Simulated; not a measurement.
# Sr2Pt4, PBE: a self-consistent calculation at fixed positions

Program: an electronic-structure code (development build), plane waves with its own PAW datasets. The cell is a known structure type with other elements put in, then strained and with its atoms displaced. It was generated, and needn't be a real material.

## Input

Lengths are in Å, energies in eV and positions fractional. Keys for the starting density, mixing and convergence are left out.

```yaml
crystal:
  lattice:
    - [0.073503, 4.267863, 4.181308]
    - [4.050683, 0.183146, 4.071665]
    - [4.091057, 4.198595, 0.142772]
  atoms:
    - { symbol: Sr, position: [0.019244, 0.986168, 0.980299] }
    - { symbol: Sr, position: [0.281285, 0.197566, 0.248585] }
    - { symbol: Pt, position: [0.630897, 0.620518, 0.621838] }
    - { symbol: Pt, position: [0.10999, 0.629159, 0.60201] }
    - { symbol: Pt, position: [0.65153, 0.618514, 0.102635] }
    - { symbol: Pt, position: [0.627515, 0.103919, 0.606592] }
kpoints:
  mp_grid: { grid: [4, 4, 4], shift: [0.0, 0.0, 0.5] }
magnetization:
  spin_polarized: false
scf:
  occupations: { method: fermi_dirac, width: 0.03 }
  lower_state_search: "off"
hamiltonian:
  pseudopotentials: { kind: paw }
  xc: pbe
basis:
  ecutwfc: 420
```

## Result

- Free energy: -57184.9011 eV per cell, -9530.8168 eV per atom (its zero depends on the PAW datasets)
- Energy extrapolated to zero smearing: -57184.8928 eV per cell
- Valence electrons: 92
- k-points at the start of the run: 32
- Spin: not polarised

Electrons near each atom are the smooth valence density's integral over a sphere (radii in Å: Sr 1.40, Pt 1.40). The spheres may overlap, only waves up to 11 Å⁻¹ are summed, and the values aren't ionic charges.

| Atom | Electrons |
|---|---|
| Sr 1 | 8.07 |
| Sr 2 | 8.07 |
| Pt 3 | 16.85 |
| Pt 4 | 16.86 |
| Pt 5 | 16.86 |
| Pt 6 | 16.88 |

Long-wave Fourier components of the smooth valence density, as its integral over the cell times exp(-iG·r), in electrons:

| h k l | d, Å | Re | Im |
|---|---|---|---|
| 1 1 1 | 4.858 | -9.69 | -17.4 |
| 1 0 0 | 4.743 | -11.8 | 16.1 |
| 0 0 1 | 4.639 | -15.0 | 13.0 |
| 0 1 0 | 4.579 | -10.6 | 15.5 |
| 1 0 1 | 4.135 | -1.61 | 0.85 |
| 1 1 0 | 4.049 | -4.26 | -1.05 |
| 0 1 1 | 4.033 | -3.27 | -1.32 |
| 2 1 1 | 2.986 | 9.15 | -2.72 |
| 1 1 2 | 2.928 | 7.49 | 6.96 |
| 1 2 1 | 2.867 | 8.53 | 1.09 |
| 1 -1 0 | 2.848 | 7.79 | -5.57 |
| 1 0 -1 | 2.848 | 8.65 | -0.19 |
| 0 1 -1 | 2.808 | 8.01 | 0.39 |
| 2 1 2 | 2.548 | 16.8 | -15.4 |

This state isn't known to be the ground state.
